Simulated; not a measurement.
# OsScBa2O6, LDA +U with spin-orbit coupling: a self-consistent calculation at fixed positions

Program: an electronic-structure code (development build), plane waves with its own PAW datasets. The cell is a known structure type with other elements put in, at an estimated volume. It was generated, and needn't be a real material.

## Input

Lengths are in Å, energies in eV and positions fractional. Keys for the starting density, mixing and convergence are left out.

```yaml
crystal:
  lattice:
    - [0.0, 4.05253221, 4.05253221]
    - [4.05253221, 0.0, 4.05253221]
    - [4.05253221, 4.05253221, 0.0]
  atoms:
    - { symbol: Os, position: [0.0, 0.0, 0.0] }
    - { symbol: Sc, position: [0.5, 0.5, 0.5] }
    - { symbol: Ba, position: [0.25, 0.25, 0.25] }
    - { symbol: Ba, position: [0.75, 0.75, 0.75] }
    - { symbol: O, position: [0.761564855, 0.238435145, 0.238435145] }
    - { symbol: O, position: [0.238435145, 0.761564855, 0.761564855] }
    - { symbol: O, position: [0.238435145, 0.761564855, 0.238435145] }
    - { symbol: O, position: [0.761564855, 0.238435145, 0.761564855] }
    - { symbol: O, position: [0.238435145, 0.238435145, 0.761564855] }
    - { symbol: O, position: [0.761564855, 0.761564855, 0.238435145] }
kpoints:
  mp_grid: { grid: [4, 4, 4], shift: [0.0, 0.0, 0.0] }
magnetization:
  noncollinear: true
  spin_orbit: true
scf:
  occupations: { method: fermi_dirac }
hamiltonian:
  pseudopotentials: { kind: paw_fr }
  xc: lda
  hubbard:
    projectors: all-electron-ortho-atomic
    sites: [{ species: Os, l: d, u_eff: 3.12 }]
basis:
  ecutwfc: 420
```

## Result

- Free energy: -28143.8774 eV per cell, -2814.3877 eV per atom (its zero depends on the PAW datasets)
- Energy extrapolated to zero smearing: -28143.8140 eV per cell
- Valence electrons: 83
- k-points at the start of the run: 8
- Spin: spinor wavefunctions, with every site's spin moment under 0.01 μB

Electrons near each atom are the smooth valence density's integral over a sphere (radii in Å: Os 1.40, Sc 1.40, Ba 1.40, O 0.95). The spheres may overlap, only waves up to 11 Å⁻¹ are summed, and the values aren't ionic charges.

| Atom | Electrons |
|---|---|
| Os 1 | 15.84 |
| Sc 2 | 10.06 |
| Ba 3 | 7.41 |
| Ba 4 | 7.41 |
| O 5 | 5.71 |
| O 6 | 5.71 |
| O 7 | 5.71 |
| O 8 | 5.71 |
| O 9 | 5.71 |
| O 10 | 5.71 |

Eigenvalues of the Hubbard occupation matrices (spin and orbital together):

- Os 1 5d: 0.40 0.40 0.43 0.43 0.43 0.43 0.86 0.86 0.86 0.86

Long-wave Fourier components of the smooth valence density, as its integral over the cell times exp(-iG·r), in electrons:

| h k l | d, Å | Re | Im |
|---|---|---|---|
| 0 0 1 | 4.679 | 6.15 | 0.00 |
| 0 1 0 | 4.679 | 6.15 | 0.00 |
| 1 0 0 | 4.679 | 6.15 | 0.00 |
| 1 1 1 | 4.679 | 6.15 | 0.00 |
| 0 1 1 | 4.053 | 18.8 | 0.00 |
| 1 0 1 | 4.053 | 18.8 | 0.00 |
| 1 1 0 | 4.053 | 18.8 | 0.00 |
| 0 1 -1 | 2.866 | 12.2 | 0.00 |
| 1 0 -1 | 2.866 | 12.2 | 0.00 |
| 1 1 2 | 2.866 | 12.2 | 0.00 |
| 1 2 1 | 2.866 | 12.2 | 0.00 |
| 1 -1 0 | 2.866 | 12.2 | 0.00 |
| 2 1 1 | 2.866 | 12.2 | 0.00 |
| 0 1 2 | 2.444 | 1.29 | 0.00 |

A later search on this cell and these settings reached a lower state, so the state above isn't the ground state.
